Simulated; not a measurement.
# Ga8Ge8Li8, r2SCAN: a self-consistent calculation at fixed positions

Program: an electronic-structure code (development build), plane waves with its own PAW datasets. The cell is a crystal's, with a point defect. It was generated, and needn't be a real material.

## Input

Lengths are in Å, energies in eV and positions fractional. Keys for the starting density, mixing and convergence are left out.

```yaml
crystal:
  lattice:
    - [8.482542, 0.016141, 0.059924]
    - [-4.227292, 7.332344, 0.053438]
    - [0.048678, 0.078229, 7.051872]
  atoms:
    - { symbol: Ga, position: [0.178907, 0.337927, 0.068631] }
    - { symbol: Ga, position: [0.166352, 0.839049, 0.06508] }
    - { symbol: Ga, position: [0.667948, 0.340086, 0.05835] }
    - { symbol: Ga, position: [0.66891, 0.837437, 0.062273] }
    - { symbol: Ga, position: [0.335963, 0.16144, 0.554063] }
    - { symbol: Ga, position: [0.325834, 0.661568, 0.555901] }
    - { symbol: Ga, position: [0.840965, 0.173851, 0.556639] }
    - { symbol: Ga, position: [0.849055, 0.673016, 0.571525] }
    - { symbol: Ge, position: [0.171337, 0.341958, 0.449618] }
    - { symbol: Ge, position: [0.17742, 0.838428, 0.449373] }
    - { symbol: Ge, position: [0.673184, 0.330492, 0.451329] }
    - { symbol: Ge, position: [0.667437, 0.837672, 0.441587] }
    - { symbol: Ge, position: [0.339106, 0.168365, 0.937949] }
    - { symbol: Ge, position: [0.333395, 0.664811, 0.948717] }
    - { symbol: Ge, position: [0.819188, 0.145443, 0.944642] }
    - { symbol: Li, position: [0.83538, 0.674681, 0.952498] }
    - { symbol: Li, position: [0.012833, 0.01259, 0.232589] }
    - { symbol: Li, position: [0.015437, 0.506158, 0.250941] }
    - { symbol: Ge, position: [0.500139, 0.004147, 0.25553] }
    - { symbol: Li, position: [0.497346, 0.50273, 0.242628] }
    - { symbol: Li, position: [0.98497, 0.004184, 0.745396] }
    - { symbol: Li, position: [0.992021, 0.491289, 0.755138] }
    - { symbol: Li, position: [0.497072, 0.996027, 0.755404] }
    - { symbol: Li, position: [0.512206, 0.514084, 0.744175] }
kpoints:
  mp_grid: { grid: [3, 3, 3], shift: [0.5, 0.5, 0.5] }
magnetization:
  spin_polarized: false
scf:
  occupations: { method: fermi_dirac, width: 0.0396 }
  lower_state_search: "off"
hamiltonian:
  pseudopotentials: { kind: paw }
  xc: r2scan
basis:
  ecutwfc: 500
```

## Result

- Free energy: -66390.2784 eV per cell, -2766.2616 eV per atom (its zero depends on the PAW datasets)
- Energy extrapolated to zero smearing: -66390.2643 eV per cell
- Valence electrons: 240
- k-points at the start of the run: 14
- Spin: not polarised

Electrons near each atom are the smooth valence density's integral over a sphere (radii in Å: Ga 1.40, Ge 1.40, Li 1.40). The spheres may overlap, only waves up to 11 Å⁻¹ are summed, and the values aren't ionic charges.

| Atom | Electrons |
|---|---|
| Ga 1 | 12.10 |
| Ga 2 | 12.09 |
| Ga 3 | 12.03 |
| Ga 4 | 12.17 |
| Ga 5 | 12.11 |
| Ga 6 | 12.14 |
| Ga 7 | 12.15 |
| Ga 8 | 12.06 |
| Ge 9 | 13.07 |
| Ge 10 | 13.10 |
| Ge 11 | 13.01 |
| Ge 12 | 12.98 |
| Ge 13 | 13.02 |
| Ge 14 | 13.00 |
| Ge 15 | 13.00 |
| Li 16 | 2.92 |
| Li 17 | 2.59 |
| Li 18 | 2.57 |
| Ge 19 | 12.73 |
| Li 20 | 2.59 |
| Li 21 | 2.59 |
| Li 22 | 2.55 |
| Li 23 | 2.58 |
| Li 24 | 2.52 |

Long-wave Fourier components of the smooth valence density, as the integral over the cell of the density times exp(-iG·r), in electrons:

| h k l | d, Å | Re | Im |
|---|---|---|---|
| 1 0 0 | 7.355 | -16.2 | -9.75 |
| 0 1 0 | 7.339 | 16.8 | -8.39 |
| 1 -1 0 | 7.333 | -16.7 | 9.00 |
| 0 0 1 | 7.050 | -10.4 | -13.8 |
| 1 0 1 | 5.150 | -5.94 | 3.64 |
| 0 1 1 | 5.142 | 7.47 | -14.1 |
| 1 -1 1 | 5.084 | -0.87 | 15.0 |
| 1 -1 -1 | 5.080 | 0.63 | -0.70 |
| 1 0 -1 | 5.031 | -7.33 | -14.1 |
| 0 1 -1 | 5.028 | 2.36 | 2.08 |
| 1 1 0 | 4.245 | -0.29 | 4.72 |
| 2 -1 0 | 4.241 | -0.11 | -0.45 |
| 1 -2 0 | 4.232 | 0.05 | -0.96 |
| 1 1 1 | 3.680 | 7.69 | 13.8 |

This state isn't known to be the ground state.
